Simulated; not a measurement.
# Cd2Se2Te, PBE: a self-consistent calculation at fixed positions

Program: an electronic-structure code (development build), plane waves with its own PAW datasets. The cell is a known structure type with other elements put in, then strained and with its atoms displaced. It was generated, and needn't be a real material.

## Input

Lengths are in Å, energies in eV and positions fractional. Keys for the starting density, mixing and convergence are left out.

```yaml
crystal:
  lattice:
    - [4.219527, 0.04346, -0.006589]
    - [-2.072125, 3.570368, 0.080688]
    - [-2.112516, 1.383131, 9.277645]
  atoms:
    - { symbol: Cd, position: [0.401071, 0.613847, 0.201474] }
    - { symbol: Cd, position: [0.649273, 0.438338, 0.807845] }
    - { symbol: Se, position: [0.211051, 0.800455, 0.650646] }
    - { symbol: Se, position: [0.772331, 0.199166, 0.357374] }
    - { symbol: Te, position: [0.987582, 0.985437, 0.995258] }
kpoints:
  mp_grid: { grid: [5, 5, 2], shift: [0.5, 0.5, 0.0] }
magnetization:
  spin_polarized: false
scf:
  occupations: { method: fermi_dirac }
  lower_state_search: "off"
hamiltonian:
  pseudopotentials: { kind: paw }
  xc: pbe
basis:
  ecutwfc: 420
```

## Result

- Free energy: -34427.4543 eV per cell, -6885.4909 eV per atom (its zero depends on the PAW datasets)
- Energy extrapolated to zero smearing: -34427.3678 eV per cell
- Valence electrons: 88
- k-points at the start of the run: 26
- Spin: not polarised

Electrons near each atom are the smooth valence density's integral over a sphere (radii in Å: Cd 1.40, Se 1.40, Te 1.40). The spheres may overlap, only waves up to 11 Å⁻¹ are summed, and the values aren't ionic charges.

| Atom | Electrons |
|---|---|
| Cd 1 | 18.63 |
| Cd 2 | 18.69 |
| Se 3 | 14.77 |
| Se 4 | 14.76 |
| Te 5 | 14.07 |

Long-wave Fourier components of the smooth valence density, as its integral over the cell times exp(-iG·r), in electrons:

| h k l | d, Å | Re | Im |
|---|---|---|---|
| 0 0 1 | 9.242 | 8.89 | 0.54 |
| 0 0 2 | 4.621 | -20.7 | 2.63 |
| 1 0 0 | 3.648 | -5.61 | 4.47 |
| 1 -1 -1 | 3.586 | -11.0 | -1.10 |
| 0 1 0 | 3.539 | -6.79 | 5.10 |
| 1 0 -1 | 3.532 | 1.90 | -2.77 |
| 0 1 1 | 3.512 | -5.73 | 0.61 |
| 1 -1 0 | 3.467 | -3.16 | -1.16 |
| 1 0 1 | 3.270 | 0.27 | 6.26 |
| 1 -1 -2 | 3.232 | 3.74 | -0.53 |
| 0 1 -1 | 3.131 | 1.19 | 3.83 |
| 0 0 3 | 3.081 | 7.10 | 1.34 |
| 0 1 2 | 3.075 | 54.1 | -5.46 |
| 1 0 -2 | 3.034 | 55.6 | -0.52 |

This state isn't known to be the ground state.
